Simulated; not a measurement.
# O6H6Sc2, BLYP: a self-consistent calculation at fixed positions

Program: an electronic-structure code (development build), plane waves with its own PAW datasets. The cell is a known structure type with other elements put in, then strained and with its atoms displaced. It was generated, and needn't be a real material.

## Input

Lengths are in Å, energies in eV and positions fractional. Keys for the starting density, mixing and convergence are left out.

```yaml
crystal:
  lattice:
    - [6.230764, 0.112307, -0.134451]
    - [-3.018121, 4.89089, 0.100684]
    - [-0.076105, 0.021869, 3.367311]
  atoms:
    - { symbol: O, position: [0.394243, 0.307395, 0.2568] }
    - { symbol: O, position: [0.082837, 0.395412, 0.760889] }
    - { symbol: O, position: [0.684708, 0.086761, 0.240549] }
    - { symbol: O, position: [0.601909, 0.689248, 0.743426] }
    - { symbol: O, position: [0.916793, 0.605742, 0.241256] }
    - { symbol: O, position: [0.312007, 0.91469, 0.752231] }
    - { symbol: H, position: [0.255108, 0.144305, 0.245193] }
    - { symbol: H, position: [0.109798, 0.255757, 0.75147] }
    - { symbol: H, position: [0.855203, 0.112273, 0.245094] }
    - { symbol: H, position: [0.742388, 0.853008, 0.747286] }
    - { symbol: H, position: [0.888888, 0.746912, 0.241133] }
    - { symbol: H, position: [0.14438, 0.893401, 0.748646] }
    - { symbol: Sc, position: [0.331885, 0.665294, 0.247225] }
    - { symbol: Sc, position: [0.668403, 0.334353, 0.748023] }
kpoints:
  mp_grid: { grid: [4, 4, 5], shift: [0.0, 0.5, 0.5] }
magnetization:
  spin_polarized: false
scf:
  occupations: { method: cold, width: 0.0329 }
  lower_state_search: "off"
hamiltonian:
  pseudopotentials: { kind: paw }
  xc: blyp
basis:
  ecutwfc: 420
```

## Result

- Free energy: -7804.4919 eV per cell, -557.4637 eV per atom (its zero depends on the PAW datasets)
- Energy extrapolated to zero smearing: -7804.4919 eV per cell
- Valence electrons: 64
- k-points at the start of the run: 40
- Spin: not polarised

Electrons near each atom are the smooth valence density's integral over a sphere (radii in Å: O 0.95, H 0.66, Sc 1.40). The spheres may overlap, only waves up to 11 Å⁻¹ are summed, and the values aren't ionic charges.

| Atom | Electrons |
|---|---|
| O 1 | 5.95 |
| O 2 | 5.94 |
| O 3 | 5.87 |
| O 4 | 5.94 |
| O 5 | 5.93 |
| O 6 | 5.87 |
| H 7 | 1.28 |
| H 8 | 1.27 |
| H 9 | 1.00 |
| H 10 | 1.27 |
| H 11 | 1.23 |
| H 12 | 1.02 |
| Sc 13 | 9.59 |
| Sc 14 | 9.60 |

Long-wave Fourier components of the smooth valence density, as its integral over the cell times exp(-iG·r), in electrons:

| h k l | d, Å | Re | Im |
|---|---|---|---|
| 1 0 0 | 5.359 | -10.2 | -0.14 |
| 1 -1 0 | 5.178 | -10.4 | -0.12 |
| 0 1 0 | 4.944 | -10.0 | -0.08 |
| 0 0 1 | 3.365 | 0.64 | 0.01 |
| 2 -1 0 | 3.111 | 2.07 | -0.22 |
| 1 1 0 | 2.960 | 1.53 | -0.05 |
| 1 0 -1 | 2.890 | 3.62 | -0.01 |
| 1 -1 -1 | 2.881 | -3.19 | 0.31 |
| 1 -2 0 | 2.868 | 1.84 | -0.29 |
| 1 0 1 | 2.811 | -2.20 | 0.04 |
| 0 1 1 | 2.800 | 2.53 | -0.06 |
| 1 -1 1 | 2.765 | 1.52 | 0.32 |
| 0 1 -1 | 2.763 | -2.53 | 0.08 |
| 2 0 0 | 2.680 | -6.48 | -0.06 |

This state isn't known to be the ground state.
